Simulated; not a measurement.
# Sc2Ag2, r2SCAN: a self-consistent calculation at fixed positions

Program: an electronic-structure code (development build), plane waves with its own PAW datasets. The cell is strained, with displaced atoms. It was generated, and needn't be a real material.

## Input

Lengths are in Å, energies in eV and positions fractional. Keys for the starting density, mixing and convergence are left out.

```yaml
crystal:
  lattice:
    - [6.793141, -0.000258, 0.000952]
    - [-0.000129, 3.39576, 0.001491]
    - [0.000476, 0.001491, 3.393257]
  atoms:
    - { symbol: Sc, position: [0.22114, 0.586623, 0.539138] }
    - { symbol: Sc, position: [0.772935, 0.512404, 0.51175] }
    - { symbol: Ag, position: [0.988817, 0.021901, 0.018004] }
    - { symbol: Ag, position: [0.470223, 0.053905, 0.001269] }
kpoints:
  mp_grid: { grid: [3, 5, 5], shift: [0.5, 0.0, 0.0] }
magnetization:
  spin_polarized: false
scf:
  occupations: { method: fermi_dirac, width: 0.0182 }
  lower_state_search: "off"
hamiltonian:
  pseudopotentials: { kind: paw }
  xc: r2scan
basis:
  ecutwfc: 500
```

## Result

- Free energy: -19489.7889 eV per cell, -4872.4472 eV per atom (its zero depends on the PAW datasets)
- Energy extrapolated to zero smearing: -19489.7880 eV per cell
- Valence electrons: 60
- k-points at the start of the run: 38
- Spin: not polarised

Electrons near each atom are the smooth valence density's integral over a sphere (radii in Å: Sc 1.40, Ag 1.40). The spheres may overlap, only waves up to 11 Å⁻¹ are summed, and the values aren't ionic charges.

| Atom | Electrons |
|---|---|
| Sc 1 | 9.50 |
| Sc 2 | 9.45 |
| Ag 3 | 18.36 |
| Ag 4 | 18.14 |

Long-wave Fourier components of the smooth valence density, as the integral over the cell of the density times exp(-iG·r), in electrons:

| h k l | d, Å | Re | Im |
|---|---|---|---|
| 1 0 0 | 6.793 | 3.34 | -1.97 |
| 2 0 0 | 3.397 | 13.3 | 6.49 |
| 0 1 0 | 3.396 | 13.8 | -2.32 |
| 0 0 1 | 3.393 | 13.8 | 0.54 |
| 1 -1 0 | 3.038 | -3.17 | -5.34 |
| 1 1 0 | 3.037 | 0.94 | 0.84 |
| 1 0 1 | 3.036 | -0.78 | -2.67 |
| 1 0 -1 | 3.035 | -3.05 | -0.68 |
| 2 -1 0 | 2.401 | 25.8 | 12.5 |
| 2 1 0 | 2.401 | 30.4 | -2.31 |
| 0 1 1 | 2.401 | 28.3 | -10.4 |
| 2 0 1 | 2.401 | 29.7 | 2.80 |
| 2 0 -1 | 2.400 | 28.6 | 8.26 |
| 0 1 -1 | 2.399 | 30.0 | -5.12 |

This state isn't known to be the ground state.
